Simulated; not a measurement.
# Te2Sm2Mn2Se6S, PBE: a self-consistent calculation at fixed positions

Program: an electronic-structure code (development build), plane waves with its own PAW datasets. The cell is a crystal's, with a point defect. It was generated, and needn't be a real material.

## Input

Lengths are in Å, energies in eV and positions fractional. Keys for the starting density, mixing and convergence are left out.

```yaml
crystal:
  lattice:
    - [4.209673, -0.014311, -0.09242]
    - [2.131221, -7.734283, -0.033904]
    - [0.243382, 0.017577, -10.456531]
  atoms:
    - { symbol: Te, position: [0.712508, 0.520322, 0.744921] }
    - { symbol: Te, position: [0.277709, 0.48739, 0.238389] }
    - { symbol: Sm, position: [0.978483, 0.011354, 0.008842] }
    - { symbol: Sm, position: [0.014962, 0.988384, 0.499837] }
    - { symbol: Mn, position: [0.465474, 0.082056, 0.745625] }
    - { symbol: Mn, position: [0.527032, 0.930658, 0.247742] }
    - { symbol: Se, position: [0.385199, 0.26406, 0.94658] }
    - { symbol: Se, position: [0.590261, 0.755861, 0.444544] }
    - { symbol: Se, position: [0.614433, 0.770696, 0.058606] }
    - { symbol: Se, position: [0.385467, 0.225494, 0.552648] }
    - { symbol: Se, position: [0.070276, 0.86288, 0.757401] }
    - { symbol: Se, position: [0.960114, 0.112648, 0.258394] }
    - { symbol: S, position: [0.315347, 0.550355, 0.965534] }
kpoints:
  mp_grid: { grid: [5, 3, 2], shift: [0.5, 0.5, 0.5] }
magnetization:
  spin_polarized: false
scf:
  occupations: { method: fermi_dirac }
  lower_state_search: "off"
hamiltonian:
  pseudopotentials: { kind: paw }
  xc: pbe
basis:
  ecutwfc: 420
```

## Result

- Free energy: -71957.6985 eV per cell, -5535.2076 eV per atom (its zero depends on the PAW datasets)
- Energy extrapolated to zero smearing: -71956.7860 eV per cell
- Valence electrons: 196
- k-points at the start of the run: 15
- Spin: not polarised

Electrons near each atom are the smooth valence density's integral over a sphere (radii in Å: Te 1.40, Sm 1.40, Mn 1.40, Se 1.40, S 1.32). The spheres may overlap, only waves up to 11 Å⁻¹ are summed, and the values aren't ionic charges.

| Atom | Electrons |
|---|---|
| Te 1 | 13.88 |
| Te 2 | 13.85 |
| Sm 3 | 13.76 |
| Sm 4 | 13.82 |
| Mn 5 | 14.28 |
| Mn 6 | 14.46 |
| Se 7 | 15.12 |
| Se 8 | 14.99 |
| Se 9 | 15.06 |
| Se 10 | 15.05 |
| Se 11 | 14.95 |
| Se 12 | 15.11 |
| S 13 | 5.19 |

Long-wave Fourier components of the smooth valence density, as its integral over the cell times exp(-iG·r), in electrons:

| h k l | d, Å | Re | Im |
|---|---|---|---|
| 0 0 1 | 10.449 | 5.56 | -0.36 |
| 0 1 0 | 7.727 | 44.0 | 3.11 |
| 0 1 -1 | 6.223 | -15.8 | 4.72 |
| 0 1 1 | 6.202 | 0.86 | -3.92 |
| 0 0 2 | 5.224 | -7.82 | -0.90 |
| 0 1 -2 | 4.335 | 5.71 | 1.44 |
| 0 1 2 | 4.321 | 4.79 | -2.94 |
| 1 1 0 | 4.066 | -7.41 | 2.70 |
| 1 0 0 | 4.051 | -23.6 | -7.47 |
| 0 2 0 | 3.864 | 11.1 | -1.66 |
| 1 1 1 | 3.845 | -5.40 | 9.53 |
| 1 0 1 | 3.835 | 2.19 | -2.15 |
| 1 1 -1 | 3.735 | 10.1 | 8.14 |
| 1 0 -1 | 3.722 | -2.57 | 0.69 |

This state isn't known to be the ground state.
